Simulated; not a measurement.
# Au8Na16, PBE: a self-consistent calculation at fixed positions

Program: an electronic-structure code (development build), plane waves with its own PAW datasets. The cell is strained, with displaced atoms. It was generated, and needn't be a real material.

## Input

Lengths are in Å, energies in eV and positions fractional. Keys for the starting density, mixing and convergence are left out.

```yaml
crystal:
  lattice:
    - [3.699485, 3.571428, 8.076767]
    - [7.346041, -7.251015, 5.456634]
    - [3.62618, 3.615319, -2.679087]
  atoms:
    - { symbol: Au, position: [0.137671, 0.012379, 0.84392] }
    - { symbol: Au, position: [0.129666, 0.492117, 0.834989] }
    - { symbol: Au, position: [0.643599, 0.983726, 0.411198] }
    - { symbol: Au, position: [0.644842, 0.506854, 0.36863] }
    - { symbol: Au, position: [0.376559, 0.004043, 0.665765] }
    - { symbol: Au, position: [0.399967, 0.482117, 0.599458] }
    - { symbol: Au, position: [0.866454, 0.016451, 0.116975] }
    - { symbol: Au, position: [0.880106, 0.517246, 0.15688] }
    - { symbol: Na, position: [0.312829, 0.275889, 0.527111] }
    - { symbol: Na, position: [0.346629, 0.72788, 0.505771] }
    - { symbol: Na, position: [0.832955, 0.254452, 0.018867] }
    - { symbol: Na, position: [0.845742, 0.750335, 0.967824] }
    - { symbol: Na, position: [0.070004, 0.102644, 0.427543] }
    - { symbol: Na, position: [0.111666, 0.587587, 0.401971] }
    - { symbol: Na, position: [0.60504, 0.077669, 0.897131] }
    - { symbol: Na, position: [0.581721, 0.57551, 0.886644] }
    - { symbol: Na, position: [0.166673, 0.243798, 0.984441] }
    - { symbol: Na, position: [0.162457, 0.750189, 0.010225] }
    - { symbol: Na, position: [0.692036, 0.219684, 0.485739] }
    - { symbol: Na, position: [0.655879, 0.747905, 0.485481] }
    - { symbol: Na, position: [0.425167, 0.401619, 0.144074] }
    - { symbol: Na, position: [0.449309, 0.894941, 0.083747] }
    - { symbol: Na, position: [0.913772, 0.411969, 0.59368] }
    - { symbol: Na, position: [0.916704, 0.917784, 0.567624] }
kpoints:
  mp_grid: { grid: [2, 2, 3], shift: [0.0, 0.5, 0.0] }
magnetization:
  spin_polarized: false
scf:
  occupations: { method: fermi_dirac }
  lower_state_search: "off"
hamiltonian:
  pseudopotentials: { kind: paw }
  xc: pbe
basis:
  ecutwfc: 420
```

## Result

- Free energy: -128981.4042 eV per cell, -5374.2252 eV per atom (its zero depends on the PAW datasets)
- Energy extrapolated to zero smearing: -128981.2654 eV per cell
- Valence electrons: 296
- k-points at the start of the run: 6
- Spin: not polarised

Electrons near each atom are the smooth valence density's integral over a sphere (radii in Å: Au 1.40, Na 1.40). The spheres may overlap, only waves up to 11 Å⁻¹ are summed, and the values aren't ionic charges.

| Atom | Electrons |
|---|---|
| Au 1 | 17.96 |
| Au 2 | 17.85 |
| Au 3 | 17.86 |
| Au 4 | 17.94 |
| Au 5 | 17.99 |
| Au 6 | 17.89 |
| Au 7 | 17.84 |
| Au 8 | 17.89 |
| Na 9 | 8.43 |
| Na 10 | 8.35 |
| Na 11 | 8.36 |
| Na 12 | 8.32 |
| Na 13 | 8.32 |
| Na 14 | 8.35 |
| Na 15 | 8.40 |
| Na 16 | 8.35 |
| Na 17 | 8.38 |
| Na 18 | 8.28 |
| Na 19 | 8.40 |
| Na 20 | 8.42 |
| Na 21 | 8.40 |
| Na 22 | 8.29 |
| Na 23 | 8.35 |
| Na 24 | 8.38 |

Long-wave Fourier components of the smooth valence density, as its integral over the cell times exp(-iG·r), in electrons:

| h k l | d, Å | Re | Im |
|---|---|---|---|
| 0 1 0 | 10.279 | -1.51 | -2.66 |
| 1 1 0 | 8.715 | -2.40 | -0.63 |
| 1 0 0 | 8.591 | 0.49 | 6.41 |
| 1 2 0 | 5.615 | 1.78 | -3.99 |
| 0 0 1 | 5.546 | -11.4 | 6.56 |
| 0 1 -1 | 5.543 | 3.55 | -11.6 |
| 1 -1 0 | 5.517 | 5.54 | 10.3 |
| 0 2 0 | 5.139 | 92.0 | -4.58 |
| 1 0 1 | 5.125 | 97.5 | -3.99 |
| 2 1 0 | 4.769 | -2.66 | 3.50 |
| 1 1 -1 | 4.755 | -5.48 | 3.96 |
| 1 1 1 | 4.607 | 0.74 | -11.4 |
| 1 -1 1 | 4.567 | -3.82 | -7.71 |
| 0 1 1 | 4.411 | 11.6 | 10.7 |

This state isn't known to be the ground state.
